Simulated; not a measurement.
# PbCu, PBE: a self-consistent calculation at fixed positions

Program: an electronic-structure code (development build), plane waves with its own PAW datasets. The cell is a known structure type with other elements put in, then strained and with its atoms displaced. It was generated, and needn't be a real material.

## Input

Lengths are in Å, energies in eV and positions fractional. Keys for the starting density, mixing and convergence are left out.

```yaml
crystal:
  lattice:
    - [3.347328, -0.005509, 0.018591]
    - [-0.005509, 3.575172, -0.026106]
    - [0.018591, -0.026106, 3.522609]
  atoms:
    - { symbol: Pb, position: [0.037066, 0.977071, 0.969347] }
    - { symbol: Cu, position: [0.536945, 0.48243, 0.546095] }
kpoints:
  mp_grid: { grid: [5, 5, 5], shift: [0.0, 0.0, 0.0] }
magnetization:
  spin_polarized: false
scf:
  occupations: { method: fermi_dirac }
  lower_state_search: "off"
hamiltonian:
  pseudopotentials: { kind: paw }
  xc: pbe
basis:
  ecutwfc: 420
```

## Result

- Free energy: -18530.8731 eV per cell, -9265.4365 eV per atom (its zero depends on the PAW datasets)
- Energy extrapolated to zero smearing: -18530.8528 eV per cell
- Valence electrons: 33
- k-points at the start of the run: 63
- Spin: not polarised

Electrons near each atom are the smooth valence density's integral over a sphere (radii in Å: Pb 1.40, Cu 1.40). The spheres may overlap, only waves up to 11 Å⁻¹ are summed, and the values aren't ionic charges.

| Atom | Electrons |
|---|---|
| Pb 1 | 12.05 |
| Cu 2 | 18.30 |

Long-wave Fourier components of the smooth valence density, as its integral over the cell times exp(-iG·r), in electrons:

| h k l | d, Å | Re | Im |
|---|---|---|---|
| 0 1 0 | 3.575 | -6.84 | -0.46 |
| 0 0 1 | 3.522 | -6.37 | 6.12 |
| 1 0 0 | 3.347 | -6.76 | 1.59 |
| 0 1 -1 | 2.528 | 18.4 | 4.92 |
| 0 1 1 | 2.491 | 18.7 | -0.41 |
| 1 -1 0 | 2.447 | 17.7 | -6.53 |
| 1 1 0 | 2.440 | 18.7 | -2.10 |
| 1 0 1 | 2.439 | 17.1 | -6.76 |
| 1 0 -1 | 2.413 | 18.2 | -1.59 |
| 1 -1 1 | 2.027 | -4.99 | 6.00 |
| 1 1 -1 | 2.007 | -7.14 | -3.10 |
| 1 1 1 | 2.003 | -6.20 | 5.01 |
| 1 -1 -1 | 1.993 | -7.77 | -1.69 |
| 0 2 0 | 1.787 | 13.4 | 3.25 |

This state isn't known to be the ground state.
